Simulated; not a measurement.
# RhF5Cr, PBE +U with spin-orbit coupling: a self-consistent calculation at fixed positions

Program: an electronic-structure code (development build), plane waves with its own PAW datasets. The cell is a known structure type with other elements put in, at an estimated volume. It was generated, and needn't be a real material.

## Input

Lengths are in Å, energies in eV and positions fractional. Keys for the starting density, mixing and convergence are left out.

```yaml
crystal:
  lattice:
    - [5.436796, 0.0, 0.0]
    - [0.031574, 4.889679, 0.0]
    - [-0.555072, -1.097239, 3.426615]
  atoms:
    - { symbol: Rh, position: [0.0, 0.0, 0.0], spin: 1, spin_axis: [-0.15247, -0.30139, 0.94123] }
    - { symbol: F, position: [0.1389, 0.2717, 0.8031] }
    - { symbol: F, position: [0.8611, 0.7283, 0.1969] }
    - { symbol: F, position: [0.5, 0.5, 0.5] }
    - { symbol: F, position: [0.686, 0.1416, 0.8871] }
    - { symbol: F, position: [0.314, 0.8584, 0.1129] }
    - { symbol: Cr, position: [0.5, 0.5, 0.0], spin: -3, spin_axis: [-0.15247, -0.30139, 0.94123] }
kpoints:
  mp_grid: { grid: [4, 4, 5], shift: [0.0, 0.0, 0.0] }
magnetization:
  noncollinear: true
  spin_orbit: true
scf:
  occupations: { method: fermi_dirac, width: 0.0759 }
hamiltonian:
  pseudopotentials: { kind: paw_fr }
  xc: pbe
  hubbard:
    projectors: all-electron-ortho-atomic
    sites:
      - { species: Cr, l: d, u_eff: 5.42 }
      - { species: Rh, l: d, u_eff: 3.46 }
basis:
  ecutwfc: 420
```

## Result

- Free energy: -13818.9731 eV per cell, -1974.1390 eV per atom (its zero depends on the PAW datasets)
- Energy extrapolated to zero smearing: -13818.9724 eV per cell
- Valence electrons: 66
- k-points at the start of the run: 42
- Spin: spinor wavefunctions
- Total spin moment of the cell: about (0.5, -0.9, -1.9) μB

Electrons near each atom are the smooth valence density's integral over a sphere (radii in Å: Rh 1.40, F 0.96, Cr 1.40). The spheres may overlap, only waves up to 11 Å⁻¹ are summed, and the values aren't ionic charges. The spin moments are the program's own, under a smooth weight round each atom that overlaps its neighbours', so an atom can show some of a neighbour's spin and they needn't add up to the total.

| Atom | Electrons | Spin moment (x, y, z), μB |
|---|---|---|
| Rh 1 | 16.84 | -0.01, 0.17, 0.71 |
| F 2 | 6.74 | 0.01, 0.01, 0.03 |
| F 3 | 6.74 | 0.01, 0.01, 0.03 |
| F 4 | 6.85 | 0.08, -0.18, -0.45 |
| F 5 | 6.79 | 0.01, -0.03, -0.07 |
| F 6 | 6.79 | 0.01, -0.03, -0.07 |
| Cr 7 | 13.80 | 0.43, -1.04, -2.54 |

Eigenvalues of the Hubbard occupation matrices (spin and orbital together):

- Rh 1 4d: 0.10 0.29 0.30 0.94 0.95 0.97 0.99 0.99 1.00 1.00
- Cr 7 3d: 0.05 0.06 0.08 0.13 0.18 0.25 0.32 0.98 0.98 0.98

Long-wave Fourier components of the smooth valence density, as its integral over the cell times exp(-iG·r), in electrons:

| h k l | d, Å | Re | Im |
|---|---|---|---|
| 1 0 0 | 5.369 | -0.67 | 0.00 |
| 0 1 0 | 4.657 | 2.33 | 0.00 |
| 1 -1 0 | 3.593 | 24.4 | 0.00 |
| 1 1 0 | 3.447 | 22.9 | 0.00 |
| 0 0 1 | 3.427 | 28.3 | 0.00 |
| 0 1 -1 | 3.278 | -4.07 | 0.00 |
| 1 0 -1 | 3.120 | 4.81 | 0.00 |
| 1 1 -1 | 2.962 | 15.7 | 0.00 |
| 1 0 1 | 2.701 | 6.73 | 0.00 |
| 2 0 0 | 2.684 | 14.5 | 0.00 |
| 1 -1 1 | 2.658 | -1.17 | 0.00 |
| 0 1 1 | 2.429 | 23.3 | 0.00 |
| 2 -1 0 | 2.369 | 6.53 | 0.00 |
| 1 -1 -1 | 2.333 | 14.6 | 0.00 |

This state isn't known to be the ground state.
